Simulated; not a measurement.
# S4Nb2Na2, r2SCAN: a self-consistent calculation at fixed positions

Program: an electronic-structure code (development build), plane waves with its own PAW datasets. The cell matches entry 1538424 of the Crystallography Open Database, at 0.978 times its volume per atom.

## Input

Lengths are in Å, energies in eV and positions fractional. Keys for the starting density, mixing and convergence are left out.

```yaml
crystal:
  lattice:
    - [1.670529, 2.893439, 0.0]
    - [-1.670529, 2.893439, 0.0]
    - [0.0, 0.0, 14.412407]
  atoms:
    - { symbol: S, position: [0.3333, 0.3334, 0.142] }
    - { symbol: S, position: [0.6666, 0.6667, 0.642] }
    - { symbol: S, position: [0.3333, 0.3334, 0.358] }
    - { symbol: S, position: [0.6667, 0.6667, 0.858] }
    - { symbol: Nb, position: [0.0, 0.0, 0.25] }
    - { symbol: Nb, position: [0.0, 0.0, 0.75] }
    - { symbol: Na, position: [0.0, 0.0, 0.0] }
    - { symbol: Na, position: [0.0, 0.0, 0.5] }
kpoints:
  mp_grid: { grid: [6, 6, 2], shift: [0.0, 0.0, 0.0] }
magnetization:
  spin_polarized: false
scf:
  occupations: { method: cold, width: 0.0162 }
  lower_state_search: "off"
hamiltonian:
  pseudopotentials: { kind: paw }
  xc: r2scan
basis:
  ecutwfc: 500
```

## Result

- Free energy: -15739.0941 eV per cell, -1967.3868 eV per atom (its zero depends on the PAW datasets)
- Energy extrapolated to zero smearing: -15739.0941 eV per cell
- Valence electrons: 68
- k-points at the start of the run: 26
- Spin: not polarised

Electrons near each atom are the smooth valence density's integral over a sphere (radii in Å: S 1.32, Nb 1.40, Na 1.40). The spheres may overlap, only waves up to 11 Å⁻¹ are summed, and the values aren't ionic charges.

| Atom | Electrons |
|---|---|
| S 1 | 5.59 |
| S 2 | 5.59 |
| S 3 | 5.59 |
| S 4 | 5.59 |
| Nb 5 | 11.49 |
| Nb 6 | 11.49 |
| Na 7 | 8.35 |
| Na 8 | 8.35 |

Long-wave Fourier components of the smooth valence density, as its integral over the cell times exp(-iG·r), in electrons:

| h k l | d, Å | Re | Im |
|---|---|---|---|
| 0 0 2 | 7.206 | -10.6 | 0.00 |
| 0 0 4 | 3.603 | 17.7 | 0.00 |
| 0 1 0 | 2.893 | 21.1 | 0.00 |
| 1 1 0 | 2.893 | 21.1 | 0.00 |
| 1 0 0 | 2.893 | 21.1 | 0.00 |
| 0 1 1 | 2.837 | -6.43 | 0.00 |
| 0 1 -1 | 2.837 | 6.43 | 0.00 |
| 1 1 1 | 2.837 | 6.43 | 0.00 |
| 1 1 -1 | 2.837 | -6.43 | 0.00 |
| 1 0 1 | 2.837 | -6.43 | 0.00 |
| 1 0 -1 | 2.837 | 6.43 | 0.00 |
| 0 1 2 | 2.685 | 1.81 | 0.00 |
| 0 1 -2 | 2.685 | 1.81 | 0.00 |
| 1 1 2 | 2.685 | 1.81 | 0.00 |

This state isn't known to be the ground state.
